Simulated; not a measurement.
# YNaCd2, r2SCAN: a self-consistent calculation at fixed positions

Program: an electronic-structure code (development build), plane waves with its own PAW datasets. The cell is a known structure type with other elements put in, at an estimated volume. It was generated, and needn't be a real material.

## Input

Lengths are in Å, energies in eV and positions fractional. Keys for the starting density, mixing and convergence are left out.

```yaml
crystal:
  lattice:
    - [4.00424, 0.0, 0.0]
    - [-2.00212, 3.467777, 0.0]
    - [-2.00212, 1.155926, 6.695637]
  atoms:
    - { symbol: "Y", position: [0.5, 0.5, 0.5] }
    - { symbol: Na, position: [0.0, 0.0, 0.0] }
    - { symbol: Cd, position: [0.2426, 0.7574, 0.7278] }
    - { symbol: Cd, position: [0.7574, 0.2426, 0.2722] }
kpoints:
  mp_grid: { grid: [5, 5, 3], shift: [0.5, 0.5, 0.0] }
magnetization:
  spin_polarized: false
scf:
  occupations: { method: fermi_dirac }
  lower_state_search: "off"
hamiltonian:
  pseudopotentials: { kind: paw }
  xc: r2scan
basis:
  ecutwfc: 500
```

## Result

- Free energy: -21883.3365 eV per cell, -5470.8341 eV per atom (its zero depends on the PAW datasets)
- Energy extrapolated to zero smearing: -21883.3117 eV per cell
- Valence electrons: 60
- k-points at the start of the run: 24
- Spin: not polarised

Electrons near each atom are the smooth valence density's integral over a sphere (radii in Å: Y 1.40, Na 1.40, Cd 1.40). The spheres may overlap, only waves up to 11 Å⁻¹ are summed, and the values aren't ionic charges.

| Atom | Electrons |
|---|---|
| Y 1 | 9.08 |
| Na 2 | 8.40 |
| Cd 3 | 18.96 |
| Cd 4 | 18.96 |

Long-wave Fourier components of the smooth valence density, as its integral over the cell times exp(-iG·r), in electrons:

| h k l | d, Å | Re | Im |
|---|---|---|---|
| 0 0 1 | 6.696 | -6.02 | 0.00 |
| 0 1 0 | 3.417 | 2.44 | 0.00 |
| 1 0 0 | 3.417 | 2.44 | 0.00 |
| 1 -1 -1 | 3.417 | 2.43 | 0.00 |
| 0 0 2 | 3.348 | -14.8 | 0.00 |
| 0 1 1 | 3.278 | -15.7 | 0.00 |
| 1 0 -1 | 3.278 | -15.7 | 0.00 |
| 1 -1 0 | 3.278 | -15.7 | 0.00 |
| 0 1 -1 | 2.853 | 36.8 | 0.00 |
| 1 0 1 | 2.853 | 36.8 | 0.00 |
| 1 -1 -2 | 2.853 | 36.8 | 0.00 |
| 0 1 2 | 2.625 | 7.47 | 0.00 |
| 1 0 -2 | 2.625 | 7.47 | 0.00 |
| 1 -1 1 | 2.625 | 7.47 | 0.00 |

This state isn't known to be the ground state.
